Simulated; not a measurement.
# Lu2Si2Al, a composed functional with spin-orbit coupling: a self-consistent calculation at fixed positions

Program: an electronic-structure code (development build), plane waves with its own PAW datasets. The cell is strained, with displaced atoms. It was generated, and needn't be a real material.

## Input

Lengths are in Å, energies in eV and positions fractional. Keys for the starting density, mixing and convergence are left out.

```yaml
crystal:
  lattice:
    - [0.008967, -0.006564, 3.925006]
    - [4.100421, -2.769486, 1.976579]
    - [4.093729, 2.772868, -1.957716]
  atoms:
    - { symbol: Lu, position: [0.50378, 0.711374, 0.705974] }
    - { symbol: Lu, position: [0.48956, 0.291996, 0.286186] }
    - { symbol: Si, position: [0.788087, 0.713745, 0.286664] }
    - { symbol: Si, position: [0.21466, 0.282639, 0.710472] }
    - { symbol: Al, position: [0.003474, 0.004833, 0.999965] }
kpoints:
  mp_grid: { grid: [3, 2, 2], shift: [0, 0, 0] }
magnetization:
  noncollinear: true
  spin_orbit: true
scf:
  occupations: { method: fermi_dirac }
hamiltonian:
  pseudopotentials: { kind: paw_fr }
  xc:
    exchange: pbe
    correlation: pbe
    exx: { coeff: 0.482, omega: 0.207 }
basis:
  ecutwfc: 420
```

## Result

The hybrid ran on the mesh above. Its free energy and density were then corrected to a 6×4×4 mesh, by adding the change that a PBE run showed between the two meshes.

- Free energy: -31253.0908 eV per cell, -6250.6182 eV per atom (its zero depends on the PAW datasets)
- Valence electrons: 61
- k-points at the start of the run: 8
- Spin: spinor wavefunctions, with every site's spin moment under 0.01 μB

Electrons near each atom are the smooth valence density's integral over a sphere (radii in Å: Lu 1.40, Si 1.40, Al 1.40). The spheres may overlap, only waves up to 11 Å⁻¹ are summed, and the values aren't ionic charges.

| Atom | Electrons |
|---|---|
| Lu 1 | 23.00 |
| Lu 2 | 23.01 |
| Si 3 | 3.70 |
| Si 4 | 3.71 |
| Al 5 | 2.36 |

Long-wave Fourier components of the smooth valence density, as its integral over the cell times exp(-iG·r), in electrons:

| h k l | d, Å | Re | Im |
|---|---|---|---|
| 0 0 1 | 4.589 | -9.99 | -0.27 |
| 0 1 0 | 4.585 | -9.93 | 0.05 |
| 0 1 1 | 4.097 | -29.6 | -0.45 |
| 1 1 0 | 3.546 | 5.40 | 0.02 |
| 1 0 -1 | 3.534 | 8.61 | 0.00 |
| 1 1 -1 | 3.207 | -34.4 | 0.46 |
| 1 0 0 | 3.197 | -34.3 | -0.77 |
| 0 1 -1 | 2.768 | 31.4 | -1.17 |
| 1 2 0 | 2.529 | 27.9 | -0.02 |
| 1 1 1 | 2.526 | 27.9 | 0.94 |
| 1 0 -2 | 2.521 | 26.6 | -0.75 |
| 1 -1 -1 | 2.515 | 26.4 | 0.17 |
| 0 1 2 | 2.450 | 20.3 | 0.79 |
| 0 2 1 | 2.449 | 20.4 | 0.06 |

A later search on this cell and these settings reached a state 1.8 meV per atom lower, so the state above isn't the ground state.
